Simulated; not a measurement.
# Ni2Li2S4, r2SCAN +U: a self-consistent calculation at fixed positions

Program: an electronic-structure code (development build), plane waves with its own PAW datasets. The cell is a known structure type with other elements put in, at an estimated volume. It was generated, and needn't be a real material.

## Input

Lengths are in Å, energies in eV and positions fractional. Keys for the starting density, mixing and convergence are left out.

```yaml
crystal:
  lattice:
    - [0.0, 3.75645952, 6.43324158]
    - [-1.62659703, 2.81734689, 0.0]
    - [3.25319407, 1.87823426, -6.43324158]
  atoms:
    - { symbol: Ni, position: [0.0, 0.0, 0.0] }
    - { symbol: Ni, position: [0.5, 0.0, 0.5] }
    - { symbol: Li, position: [0.0, 0.0, 0.5] }
    - { symbol: Li, position: [0.5, 0.0, 0.0] }
    - { symbol: S, position: [0.048, 0.452, 0.226] }
    - { symbol: S, position: [0.548, 0.452, 0.726] }
    - { symbol: S, position: [0.452, 0.548, 0.274] }
    - { symbol: S, position: [0.952, 0.548, 0.774] }
kpoints:
  mp_grid: { grid: [4, 7, 4], shift: [0.0, 0.5, 0.0] }
magnetization:
  spin_polarized: true
scf:
  occupations: { method: fermi_dirac, width: 0.127 }
hamiltonian:
  pseudopotentials: { kind: paw }
  xc: r2scan
  hubbard:
    projectors: all-electron-ortho-atomic
    sites: [{ species: Ni, l: d, u_eff: 4.1 }]
basis:
  ecutwfc: 500
```

## Result

- Free energy: -15725.6690 eV per cell, -1965.7086 eV per atom (its zero depends on the PAW datasets)
- Energy extrapolated to zero smearing: -15725.6148 eV per cell
- Valence electrons: 66
- k-points at the start of the run: 58
- Spin: collinear
- Total spin moment of the cell: about 2.0 μB

Electrons near each atom are the smooth valence density's integral over a sphere (radii in Å: Ni 1.38, Li 1.40, S 1.32). The spheres may overlap, only waves up to 11 Å⁻¹ are summed, and the values aren't ionic charges. The spin moments are the program's own, from other spheres that don't overlap.

| Atom | Electrons | Spin moment, μB |
|---|---|---|
| Ni 1 | 18.56 | 1.00 |
| Ni 2 | 18.56 | 1.00 |
| Li 3 | 2.51 | 0.04 |
| Li 4 | 2.51 | 0.04 |
| S 5 | 5.58 | -0.03 |
| S 6 | 5.58 | -0.03 |
| S 7 | 5.58 | -0.03 |
| S 8 | 5.58 | -0.03 |

Long-wave Fourier components of the smooth valence density, as its integral over the cell times exp(-iG·r), in electrons:

| h k l | d, Å | Re | Im |
|---|---|---|---|
| 1 0 -1 | 6.433 | 37.2 | 0.00 |
| 2 0 -2 | 3.217 | 24.3 | 0.00 |
| 1 0 1 | 2.788 | 21.4 | 0.00 |
| 1 1 -1 | 2.788 | 21.4 | 0.00 |
| 1 1 1 | 2.788 | 21.4 | 0.00 |
| 0 0 2 | 2.704 | 20.9 | 0.00 |
| 0 1 0 | 2.704 | 20.9 | 0.00 |
| 2 1 0 | 2.704 | 20.9 | 0.00 |
| 2 0 0 | 2.433 | 33.0 | 0.00 |
| 0 1 2 | 2.433 | 33.0 | 0.00 |
| 2 1 -2 | 2.433 | 33.0 | 0.00 |
| 1 0 -3 | 2.276 | 16.2 | 0.00 |
| 1 -1 -1 | 2.276 | 16.2 | 0.00 |
| 3 1 -1 | 2.276 | 16.2 | 0.00 |

This state isn't known to be the ground state.
